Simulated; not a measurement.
# Ga3Mn3Sm3, PBE: a self-consistent calculation at fixed positions

Program: an electronic-structure code (development build), plane waves with its own PAW datasets. The cell is a known structure type with other elements put in, then strained and with its atoms displaced. It was generated, and needn't be a real material.

## Input

Lengths are in Å, energies in eV and positions fractional. Keys for the starting density, mixing and convergence are left out.

```yaml
crystal:
  lattice:
    - [3.716389, 6.450846, -0.019812]
    - [-3.717542, 6.451511, 0.009762]
    - [-0.017917, -0.003515, 4.499082]
  atoms:
    - { symbol: Ga, position: [0.640125, 0.659817, 0.484562] }
    - { symbol: Ga, position: [0.358385, 0.318315, 0.484306] }
    - { symbol: Mn, position: [0.73686, 0.268261, 0.543363] }
    - { symbol: Mn, position: [0.279153, 0.003861, 0.508712] }
    - { symbol: Mn, position: [0.973265, 0.777823, 0.500347] }
    - { symbol: Ga, position: [0.002788, 0.011002, 0.955416] }
    - { symbol: Sm, position: [0.393771, 0.593386, 0.016028] }
    - { symbol: Sm, position: [0.558091, 0.020446, 0.04572] }
    - { symbol: Sm, position: [0.017236, 0.441396, 0.021963] }
kpoints:
  mp_grid: { grid: [3, 3, 4], shift: [0.5, 0.0, 0.0] }
magnetization:
  spin_polarized: false
scf:
  occupations: { method: fermi_dirac }
  lower_state_search: "off"
hamiltonian:
  pseudopotentials: { kind: paw }
  xc: pbe
basis:
  ecutwfc: 420
```

## Result

- Free energy: -47762.3243 eV per cell, -5306.9249 eV per atom (its zero depends on the PAW datasets)
- Energy extrapolated to zero smearing: -47760.9894 eV per cell
- Valence electrons: 132
- k-points at the start of the run: 19
- Spin: not polarised

Electrons near each atom are the smooth valence density's integral over a sphere (radii in Å: Ga 1.40, Mn 1.40, Sm 1.40). The spheres may overlap, only waves up to 11 Å⁻¹ are summed, and the values aren't ionic charges.

| Atom | Electrons |
|---|---|
| Ga 1 | 12.01 |
| Ga 2 | 12.11 |
| Mn 3 | 14.10 |
| Mn 4 | 14.11 |
| Mn 5 | 13.98 |
| Ga 6 | 11.86 |
| Sm 7 | 13.65 |
| Sm 8 | 13.68 |
| Sm 9 | 13.63 |

Long-wave Fourier components of the smooth valence density, as its integral over the cell times exp(-iG·r), in electrons:

| h k l | d, Å | Re | Im |
|---|---|---|---|
| 1 1 0 | 6.451 | 2.27 | 2.25 |
| 0 1 0 | 6.442 | 4.53 | -1.17 |
| 1 0 0 | 6.441 | -3.22 | -2.87 |
| 0 0 1 | 4.499 | -14.0 | -1.17 |
| 1 2 0 | 3.723 | 4.84 | -2.35 |
| 2 1 0 | 3.722 | 5.01 | 11.7 |
| 1 -1 0 | 3.717 | 4.41 | -8.61 |
| 1 0 -1 | 3.702 | 9.16 | -11.6 |
| 0 1 1 | 3.699 | 1.57 | 3.96 |
| 1 1 -1 | 3.693 | -1.99 | -6.78 |
| 1 1 1 | 3.688 | 2.06 | 12.2 |
| 0 1 -1 | 3.678 | -4.25 | -2.63 |
| 1 0 1 | 3.675 | 4.63 | 0.13 |
| 2 2 0 | 3.226 | 8.26 | -1.40 |

This state isn't known to be the ground state.
